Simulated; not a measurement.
# NaRb3Be2F8Cl, PBE: a self-consistent calculation at fixed positions

Program: an electronic-structure code (development build), plane waves with its own PAW datasets. The cell is a crystal's, with a point defect. It was generated, and needn't be a real material.

## Input

Lengths are in Å, energies in eV and positions fractional. Keys for the starting density, mixing and convergence are left out.

```yaml
crystal:
  lattice:
    - [6.007787, -0.067613, -0.100342]
    - [-3.062448, 5.253217, -0.021171]
    - [-0.130609, -0.107227, 7.696375]
  atoms:
    - { symbol: Na, position: [0.016405, 0.013716, 0.991807] }
    - { symbol: Rb, position: [0.991698, 0.993916, 0.504406] }
    - { symbol: Rb, position: [0.349774, 0.675453, 0.15222] }
    - { symbol: Rb, position: [0.660359, 0.32693, 0.854242] }
    - { symbol: Be, position: [0.349504, 0.669182, 0.754318] }
    - { symbol: Be, position: [0.693268, 0.336231, 0.262259] }
    - { symbol: F, position: [0.332686, 0.65657, 0.55678] }
    - { symbol: F, position: [0.653129, 0.297266, 0.457846] }
    - { symbol: F, position: [0.192139, 0.829385, 0.838568] }
    - { symbol: F, position: [0.190452, 0.3684, 0.838481] }
    - { symbol: F, position: [0.609579, 0.814761, 0.826052] }
    - { symbol: F, position: [0.823877, 0.195631, 0.158973] }
    - { symbol: F, position: [0.358299, 0.174299, 0.182228] }
    - { symbol: F, position: [0.8052, 0.616157, 0.175512] }
    - { symbol: Cl, position: [0.980774, 0.519621, 0.476046] }
kpoints:
  mp_grid: { grid: [4, 4, 3], shift: [0.5, 0.0, 0.5] }
magnetization:
  spin_polarized: true
scf:
  occupations: { method: gaussian, width: 0.0421 }
hamiltonian:
  pseudopotentials: { kind: paw }
  xc: pbe
total_charge: -1
basis:
  ecutwfc: 420
```

## Result

- Free energy: -19026.7294 eV per cell, -1268.4486 eV per atom (its zero depends on the PAW datasets)
- Energy extrapolated to zero smearing: -19026.7294 eV per cell
- Valence electrons: 104
- k-points at the start of the run: 24
- Spin: collinear, with every site's spin moment under 0.01 μB

Electrons near each atom are the smooth valence density's integral over a sphere (radii in Å: Na 1.40, Rb 1.40, Be 1.31, F 0.96, Cl 1.28). The spheres may overlap, only waves up to 11 Å⁻¹ are summed, and the values aren't ionic charges.

| Atom | Electrons |
|---|---|
| Na 1 | 8.42 |
| Rb 2 | 7.50 |
| Rb 3 | 7.50 |
| Rb 4 | 7.49 |
| Be 5 | 5.30 |
| Be 6 | 4.51 |
| F 7 | 6.83 |
| F 8 | 6.90 |
| F 9 | 6.72 |
| F 10 | 6.74 |
| F 11 | 6.81 |
| F 12 | 6.75 |
| F 13 | 6.72 |
| F 14 | 6.75 |
| Cl 15 | 6.90 |

Long-wave Fourier components of the smooth valence density, as its integral over the cell times exp(-iG·r), in electrons:

| h k l | d, Å | Re | Im |
|---|---|---|---|
| 0 0 1 | 7.691 | 10.3 | -0.36 |
| 1 -1 0 | 5.257 | -4.63 | -0.64 |
| 0 1 0 | 5.217 | -2.36 | -1.08 |
| 1 0 0 | 5.153 | 5.25 | -0.99 |
| 0 1 -1 | 4.375 | 17.8 | -2.82 |
| 1 -1 -1 | 4.372 | 18.9 | 0.13 |
| 1 0 -1 | 4.369 | -9.17 | -0.56 |
| 1 -1 1 | 4.309 | -0.13 | 2.23 |
| 0 1 1 | 4.262 | 0.40 | 0.28 |
| 1 0 1 | 4.198 | 9.28 | -3.38 |
| 0 0 2 | 3.845 | 3.20 | 2.04 |
| 1 0 -2 | 3.148 | 13.0 | -0.25 |
| 0 1 -2 | 3.138 | 2.09 | -2.35 |
| 1 -1 -2 | 3.127 | -0.66 | 0.77 |

This state isn't known to be the ground state.
